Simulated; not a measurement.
# S2Au2, PBE: a self-consistent calculation at fixed positions

Program: an electronic-structure code (development build), plane waves with its own PAW datasets. The cell is a known structure type with other elements put in, then strained and with its atoms displaced. It was generated, and needn't be a real material.

## Input

Lengths are in Å, energies in eV and positions fractional. Keys for the starting density, mixing and convergence are left out.

```yaml
crystal:
  lattice:
    - [1.933681, 3.327956, 0.015262]
    - [-2.004989, 3.369126, -0.014252]
    - [0.038612, 0.000763, 5.402798]
  atoms:
    - { symbol: S, position: [0.360356, 0.319851, 0.26023] }
    - { symbol: S, position: [0.697924, 0.649063, 0.76088] }
    - { symbol: Au, position: [0.009271, 0.995889, 0.003559] }
    - { symbol: Au, position: [0.007206, 0.001344, 0.482887] }
kpoints:
  mp_grid: { grid: [5, 5, 4], shift: [0.0, 0.0, 0.0] }
magnetization:
  spin_polarized: false
scf:
  occupations: { method: gaussian, width: 0.0327 }
  lower_state_search: "off"
hamiltonian:
  pseudopotentials: { kind: paw }
  xc: pbe
basis:
  ecutwfc: 420
```

## Result

- Free energy: -28101.2568 eV per cell, -7025.3142 eV per atom (its zero depends on the PAW datasets)
- Energy extrapolated to zero smearing: -28101.2565 eV per cell
- Valence electrons: 50
- k-points at the start of the run: 51
- Spin: not polarised

Electrons near each atom are the smooth valence density's integral over a sphere (radii in Å: S 1.32, Au 1.40). The spheres may overlap, only waves up to 11 Å⁻¹ are summed, and the values aren't ionic charges.

| Atom | Electrons |
|---|---|
| S 1 | 5.34 |
| S 2 | 5.25 |
| Au 3 | 17.93 |
| Au 4 | 17.94 |

Long-wave Fourier components of the smooth valence density, as its integral over the cell times exp(-iG·r), in electrons:

| h k l | d, Å | Re | Im |
|---|---|---|---|
| 0 0 1 | 5.402 | 0.11 | -2.08 |
| 0 1 0 | 3.426 | 22.7 | -0.08 |
| 1 0 0 | 3.363 | 22.6 | -0.78 |
| 1 1 0 | 3.348 | 22.4 | -0.84 |
| 0 1 -1 | 2.910 | 4.17 | 2.55 |
| 0 1 1 | 2.877 | -4.04 | -1.22 |
| 1 0 1 | 2.872 | -4.03 | -0.61 |
| 1 1 1 | 2.846 | 3.99 | -1.82 |
| 1 1 -1 | 2.845 | -3.90 | 1.78 |
| 1 0 -1 | 2.839 | 4.14 | 0.83 |
| 0 0 2 | 2.701 | 16.8 | 2.33 |
| 0 1 -2 | 2.134 | 16.5 | -0.97 |
| 1 0 2 | 2.119 | 16.3 | 0.25 |
| 0 1 2 | 2.108 | 16.2 | 1.40 |

This state isn't known to be the ground state.
